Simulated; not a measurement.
# Na2B2F8Ga, r2SCAN: a self-consistent calculation at fixed positions

Program: an electronic-structure code (development build), plane waves with its own PAW datasets. The cell is a crystal's, with a point defect. It was generated, and needn't be a real material.

## Input

Lengths are in Å, energies in eV and positions fractional. Keys for the starting density, mixing and convergence are left out.

```yaml
crystal:
  lattice:
    - [3.504504, 3.216554, -0.006675]
    - [3.490356, -3.201107, -0.011214]
    - [0.017771, -0.004922, -6.978698]
  atoms:
    - { symbol: Na, position: [0.63887, 0.341078, 0.751721] }
    - { symbol: Na, position: [0.370522, 0.655369, 0.253564] }
    - { symbol: B, position: [0.178993, 0.841057, 0.7392] }
    - { symbol: B, position: [0.840187, 0.153699, 0.247155] }
    - { symbol: F, position: [0.29401, 0.72676, 0.912247] }
    - { symbol: F, position: [0.704627, 0.303319, 0.41881] }
    - { symbol: F, position: [0.700847, 0.289664, 0.08991] }
    - { symbol: F, position: [0.284915, 0.730335, 0.583151] }
    - { symbol: F, position: [0.20363, 0.132493, 0.7369] }
    - { symbol: F, position: [0.791281, 0.858761, 0.246481] }
    - { symbol: F, position: [0.144154, 0.199228, 0.264678] }
    - { symbol: F, position: [0.87074, 0.814469, 0.739653] }
    - { symbol: Ga, position: [0.806371, 0.783671, 0.491039] }
kpoints:
  mp_grid: { grid: [4, 4, 3], shift: [0.0, 0.0, 0.0] }
magnetization:
  spin_polarized: false
scf:
  occupations: { method: gaussian, width: 0.1984 }
  lower_state_search: "off"
hamiltonian:
  pseudopotentials: { kind: paw }
  xc: r2scan
basis:
  ecutwfc: 500
```

## Result

- Free energy: -13563.0571 eV per cell, -1043.3121 eV per atom (its zero depends on the PAW datasets)
- Energy extrapolated to zero smearing: -13563.0365 eV per cell
- Valence electrons: 93
- k-points at the start of the run: 26
- Spin: not polarised

Electrons near each atom are the smooth valence density's integral over a sphere (radii in Å: Na 1.40, B 1.15, F 0.96, Ga 1.40). The spheres may overlap, only waves up to 11 Å⁻¹ are summed, and the values aren't ionic charges.

| Atom | Electrons |
|---|---|
| Na 1 | 8.26 |
| Na 2 | 8.32 |
| B 3 | 6.33 |
| B 4 | 5.11 |
| F 5 | 6.85 |
| F 6 | 6.81 |
| F 7 | 6.85 |
| F 8 | 6.96 |
| F 9 | 6.87 |
| F 10 | 6.96 |
| F 11 | 6.79 |
| F 12 | 6.93 |
| Ga 13 | 13.30 |

Long-wave Fourier components of the smooth valence density, as its integral over the cell times exp(-iG·r), in electrons:

| h k l | d, Å | Re | Im |
|---|---|---|---|
| 0 0 1 | 6.979 | -14.0 | -0.68 |
| 1 0 0 | 4.739 | 0.28 | 9.84 |
| 0 1 0 | 4.718 | 3.30 | 11.0 |
| 1 0 1 | 3.925 | 2.21 | -7.84 |
| 0 1 1 | 3.917 | -6.40 | -8.06 |
| 1 0 -1 | 3.916 | -11.3 | -9.52 |
| 0 1 -1 | 3.901 | 1.72 | -11.5 |
| 1 1 0 | 3.497 | 19.5 | 3.64 |
| 0 0 2 | 3.489 | -18.6 | 0.37 |
| 1 -1 0 | 3.209 | 5.68 | -3.36 |
| 1 1 1 | 3.133 | 6.88 | -2.18 |
| 1 1 -1 | 3.120 | 9.32 | -5.61 |
| 1 -1 -1 | 2.917 | -27.2 | 3.67 |
| 1 -1 1 | 2.914 | 7.75 | 0.25 |

This state isn't known to be the ground state.
